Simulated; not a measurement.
# Ca2Ni2Ga4, PBE: a self-consistent calculation at fixed positions

Program: an electronic-structure code (development build), plane waves with its own PAW datasets. The cell is strained, with displaced atoms. It was generated, and needn't be a real material.

## Input

Lengths are in Å, energies in eV and positions fractional. Keys for the starting density, mixing and convergence are left out.

```yaml
crystal:
  lattice:
    - [4.100553, -0.017659, 0.008752]
    - [2.072827, -5.277893, -0.026437]
    - [-0.01501, -0.041382, -7.073599]
  atoms:
    - { symbol: Ca, position: [0.417575, 0.149807, 0.255173] }
    - { symbol: Ca, position: [0.543833, 0.899992, 0.730118] }
    - { symbol: Ni, position: [0.25764, 0.431625, 0.778075], spin: 2, spin_axis: [0.44607, -0.00717, -0.89497] }
    - { symbol: Ni, position: [0.663184, 0.585577, 0.282539], spin: 2, spin_axis: [0.44835, 0.0033, 0.89385] }
    - { symbol: Ga, position: [0.172715, 0.698974, 0.480273] }
    - { symbol: Ga, position: [0.883553, 0.298816, 0.959461] }
    - { symbol: Ga, position: [0.772264, 0.321784, 0.577332] }
    - { symbol: Ga, position: [0.1246, 0.651823, 0.078803] }
kpoints:
  mp_grid: { grid: [5, 4, 3], shift: [0.5, 0.5, 0.0] }
magnetization:
  noncollinear: true
  spin_orbit: false
scf:
  occupations: { method: methfessel_paxton, width: 0.0365 }
hamiltonian:
  pseudopotentials: { kind: paw }
  xc: pbe
basis:
  ecutwfc: 420
```

## Result

- Free energy: -30448.3411 eV per cell, -3806.0426 eV per atom (its zero depends on the PAW datasets)
- Energy extrapolated to zero smearing: -30448.3408 eV per cell
- Valence electrons: 108
- k-points at the start of the run: 30
- Spin: spinor wavefunctions, with every site's spin moment under 0.01 μB

Electrons near each atom are the smooth valence density's integral over a sphere (radii in Å: Ca 1.40, Ni 1.38, Ga 1.40). The spheres may overlap, only waves up to 11 Å⁻¹ are summed, and the values aren't ionic charges.

| Atom | Electrons |
|---|---|
| Ca 1 | 8.49 |
| Ca 2 | 8.48 |
| Ni 3 | 17.77 |
| Ni 4 | 17.69 |
| Ga 5 | 12.11 |
| Ga 6 | 12.07 |
| Ga 7 | 12.11 |
| Ga 8 | 12.06 |

Long-wave Fourier components of the smooth valence density, as its integral over the cell times exp(-iG·r), in electrons:

| h k l | d, Å | Re | Im |
|---|---|---|---|
| 0 0 1 | 7.073 | -2.20 | 1.48 |
| 0 1 0 | 5.269 | -36.3 | -1.20 |
| 0 1 1 | 4.249 | 14.9 | -5.80 |
| 0 1 -1 | 4.202 | -18.3 | -7.90 |
| 1 1 0 | 3.833 | 3.61 | 1.81 |
| 1 0 0 | 3.810 | 0.26 | -2.96 |
| 0 0 2 | 3.537 | -10.5 | 0.53 |
| 1 1 1 | 3.370 | -21.1 | 0.78 |
| 1 1 -1 | 3.369 | 3.96 | 5.53 |
| 1 0 -1 | 3.366 | -1.50 | -9.62 |
| 1 0 1 | 3.343 | 20.7 | -0.14 |
| 0 1 2 | 2.953 | 6.29 | -3.73 |
| 0 1 -2 | 2.921 | 2.67 | 4.67 |
| 1 2 0 | 2.679 | -19.1 | -2.35 |

This state isn't known to be the ground state.
